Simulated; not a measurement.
# BaAg2Hf2, r2SCAN: a self-consistent calculation at fixed positions

Program: an electronic-structure code (development build), plane waves with its own PAW datasets. The cell is a known structure type with other elements put in, at an estimated volume, with no exact symmetry. It was generated, and needn't be a real material.

## Input

Lengths are in Å, energies in eV and positions fractional. Keys for the starting density, mixing and convergence are left out.

```yaml
crystal:
  lattice:
    - [-0.0145136, 4.64899809, -0.03241247]
    - [4.65167267, -0.0145136, -0.0285295]
    - [2.35223971, 2.35548265, -5.36278711]
  atoms:
    - { symbol: Ba, position: [0.010312, 0.022985, 0.989976] }
    - { symbol: Ag, position: [0.727609, 0.249728, 0.519156] }
    - { symbol: Ag, position: [0.268697, 0.755947, 0.475286] }
    - { symbol: Hf, position: [0.338961, 0.378204, 0.251932] }
    - { symbol: Hf, position: [0.627687, 0.621263, 0.739754] }
kpoints:
  mp_grid: { grid: [4, 4, 4], shift: [0.5, 0.5, 0.5] }
magnetization:
  spin_polarized: false
scf:
  occupations: { method: methfessel_paxton, width: 0.1641 }
  lower_state_search: "off"
hamiltonian:
  pseudopotentials: { kind: paw }
  xc: r2scan
basis:
  ecutwfc: 500
```

## Result

- Free energy: -52634.7559 eV per cell, -10526.9512 eV per atom (its zero depends on the PAW datasets)
- Energy extrapolated to zero smearing: -52634.7572 eV per cell
- Valence electrons: 100
- k-points at the start of the run: 32
- Spin: not polarised

Electrons near each atom are the smooth valence density's integral over a sphere (radii in Å: Ba 1.40, Ag 1.40, Hf 1.40). The spheres may overlap, only waves up to 11 Å⁻¹ are summed, and the values aren't ionic charges.

| Atom | Electrons |
|---|---|
| Ba 1 | 7.47 |
| Ag 2 | 18.44 |
| Ag 3 | 18.43 |
| Hf 4 | 24.13 |
| Hf 5 | 24.14 |

Long-wave Fourier components of the smooth valence density, as its integral over the cell times exp(-iG·r), in electrons:

| h k l | d, Å | Re | Im |
|---|---|---|---|
| 0 0 1 | 5.332 | -27.5 | -0.18 |
| 1 0 1 | 4.284 | -26.3 | -4.18 |
| 0 1 1 | 4.283 | -18.5 | -1.23 |
| 0 1 0 | 4.244 | -24.0 | -0.85 |
| 1 0 0 | 4.239 | -23.9 | -3.08 |
| 1 -1 0 | 3.299 | 13.6 | 3.30 |
| 1 1 1 | 3.278 | 13.5 | 4.01 |
| 1 0 2 | 2.843 | 28.8 | 3.85 |
| 0 1 2 | 2.841 | 22.6 | 1.22 |
| 1 1 2 | 2.816 | 27.5 | 0.58 |
| 0 1 -1 | 2.807 | 22.9 | -1.07 |
| 1 -1 1 | 2.807 | 30.2 | 1.99 |
| 1 0 -1 | 2.804 | 35.9 | 1.67 |
| 1 -1 -1 | 2.804 | 20.2 | -0.13 |

This state isn't known to be the ground state.
